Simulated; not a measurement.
# BaCd4Ge3, PBE: a self-consistent calculation at fixed positions

Program: an electronic-structure code (development build), plane waves with its own PAW datasets. The cell is a known structure type with other elements put in, at an estimated volume. It was generated, and needn't be a real material.

## Input

Lengths are in Å, energies in eV and positions fractional. Keys for the starting density, mixing and convergence are left out.

```yaml
crystal:
  lattice:
    - [4.316873, 0.0, 0.0]
    - [-2.158437, 3.738525, 0.0]
    - [-2.158437, 1.246175, 11.879629]
  atoms:
    - { symbol: Ba, position: [0.5, 0.5, 0.5] }
    - { symbol: Cd, position: [0.08647, 0.91353, 0.25941] }
    - { symbol: Cd, position: [0.91353, 0.08647, 0.74059] }
    - { symbol: Cd, position: [0.30242, 0.69758, 0.90726] }
    - { symbol: Cd, position: [0.69758, 0.30242, 0.09274] }
    - { symbol: Ge, position: [0.231, 0.769, 0.693] }
    - { symbol: Ge, position: [0.769, 0.231, 0.307] }
    - { symbol: Ge, position: [0.0, 0.0, 0.0] }
kpoints:
  mp_grid: { grid: [5, 5, 2], shift: [0.5, 0.5, 0.0] }
magnetization:
  spin_polarized: false
scf:
  occupations: { method: fermi_dirac, width: 0.0419 }
  lower_state_search: "off"
hamiltonian:
  pseudopotentials: { kind: paw }
  xc: pbe
basis:
  ecutwfc: 420
```

## Result

- Free energy: -51852.3626 eV per cell, -6481.5453 eV per atom (its zero depends on the PAW datasets)
- Energy extrapolated to zero smearing: -51852.3524 eV per cell
- Valence electrons: 132
- k-points at the start of the run: 18
- Spin: not polarised

Electrons near each atom are the smooth valence density's integral over a sphere (radii in Å: Ba 1.40, Cd 1.40, Ge 1.40). The spheres may overlap, only waves up to 11 Å⁻¹ are summed, and the values aren't ionic charges.

| Atom | Electrons |
|---|---|
| Ba 1 | 7.41 |
| Cd 2 | 18.95 |
| Cd 3 | 18.95 |
| Cd 4 | 18.85 |
| Cd 5 | 18.85 |
| Ge 6 | 13.13 |
| Ge 7 | 13.13 |
| Ge 8 | 12.98 |

Long-wave Fourier components of the smooth valence density, as its integral over the cell times exp(-iG·r), in electrons:

| h k l | d, Å | Re | Im |
|---|---|---|---|
| 0 0 1 | 11.880 | 25.0 | 0.00 |
| 0 0 2 | 5.940 | -20.6 | 0.00 |
| 0 0 3 | 3.960 | 25.7 | 0.00 |
| 0 1 0 | 3.718 | 24.8 | 0.00 |
| 1 0 0 | 3.718 | 24.8 | 0.00 |
| 1 -1 -1 | 3.718 | 24.8 | 0.00 |
| 0 1 1 | 3.659 | -15.3 | 0.00 |
| 1 0 -1 | 3.659 | -15.3 | 0.00 |
| 1 -1 0 | 3.659 | -15.4 | 0.00 |
| 0 1 -1 | 3.447 | 24.0 | 0.00 |
| 1 0 1 | 3.447 | 24.0 | 0.00 |
| 1 -1 -2 | 3.447 | 24.0 | 0.00 |
| 0 1 2 | 3.311 | -36.8 | 0.00 |
| 1 0 -2 | 3.311 | -36.8 | 0.00 |

This state isn't known to be the ground state.
